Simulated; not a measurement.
# GaHGeCa, ωPBEh: a self-consistent calculation at fixed positions

Program: an electronic-structure code (development build), plane waves with its own PAW datasets. The cell is strained, with displaced atoms. It was generated, and needn't be a real material.

## Input

Lengths are in Å, energies in eV and positions fractional. Keys for the starting density, mixing and convergence are left out.

```yaml
crystal:
  lattice:
    - [2.133281, 3.699543, -0.001187]
    - [-2.131604, 3.698574, -0.000155]
    - [-0.001193, -0.000896, 4.932922]
  atoms:
    - { symbol: Ga, position: [0.694595, 0.634816, 0.548557] }
    - { symbol: H, position: [0.598994, 0.65969, 0.889425] }
    - { symbol: Ge, position: [0.329502, 0.345331, 0.423503] }
    - { symbol: Ca, position: [0.021203, 0.969583, 0.976245] }
kpoints:
  mp_grid: { grid: [3, 3, 2], shift: [0, 0, 0] }
magnetization:
  spin_polarized: false
scf:
  occupations: { method: fermi_dirac }
hamiltonian:
  pseudopotentials: { kind: paw }
  xc: wpbeh
basis:
  ecutwfc: 420
```

## Result

The hybrid ran on the mesh above. Its free energy and density were then corrected to a 5×5×4 mesh, by adding the change that a PBE run showed between the two meshes.

- Free energy: -9915.2066 eV per cell, -2478.8016 eV per atom (its zero depends on the PAW datasets)
- Valence electrons: 38
- k-points at the start of the run: 10
- Spin: not polarised

Electrons near each atom are the smooth valence density's integral over a sphere (radii in Å: Ga 1.40, H 0.66, Ge 1.40, Ca 1.40). The spheres may overlap, only waves up to 11 Å⁻¹ are summed, and the values aren't ionic charges.

| Atom | Electrons |
|---|---|
| Ga 1 | 12.19 |
| H 2 | 0.68 |
| Ge 3 | 13.02 |
| Ca 4 | 8.33 |

Long-wave Fourier components of the smooth valence density, as its integral over the cell times exp(-iG·r), in electrons:

| h k l | d, Å | Re | Im |
|---|---|---|---|
| 0 0 1 | 4.933 | -13.0 | -0.54 |
| 1 1 0 | 3.699 | -3.39 | 0.41 |
| 1 0 0 | 3.696 | -2.96 | -0.53 |
| 0 1 0 | 3.694 | -6.88 | 0.49 |
| 1 1 -1 | 2.960 | 6.60 | -1.82 |
| 1 1 1 | 2.959 | 20.1 | 1.26 |
| 1 0 -1 | 2.958 | 18.6 | -2.68 |
| 0 1 1 | 2.957 | 9.24 | 3.37 |
| 1 0 1 | 2.957 | 5.29 | 0.62 |
| 0 1 -1 | 2.957 | 21.7 | 0.79 |
| 0 0 2 | 2.466 | 16.1 | 4.29 |
| 2 1 0 | 2.135 | 19.0 | -1.18 |
| 1 2 0 | 2.134 | 18.9 | 1.89 |
| 1 -1 0 | 2.132 | 18.5 | -2.96 |

This state isn't known to be the ground state.
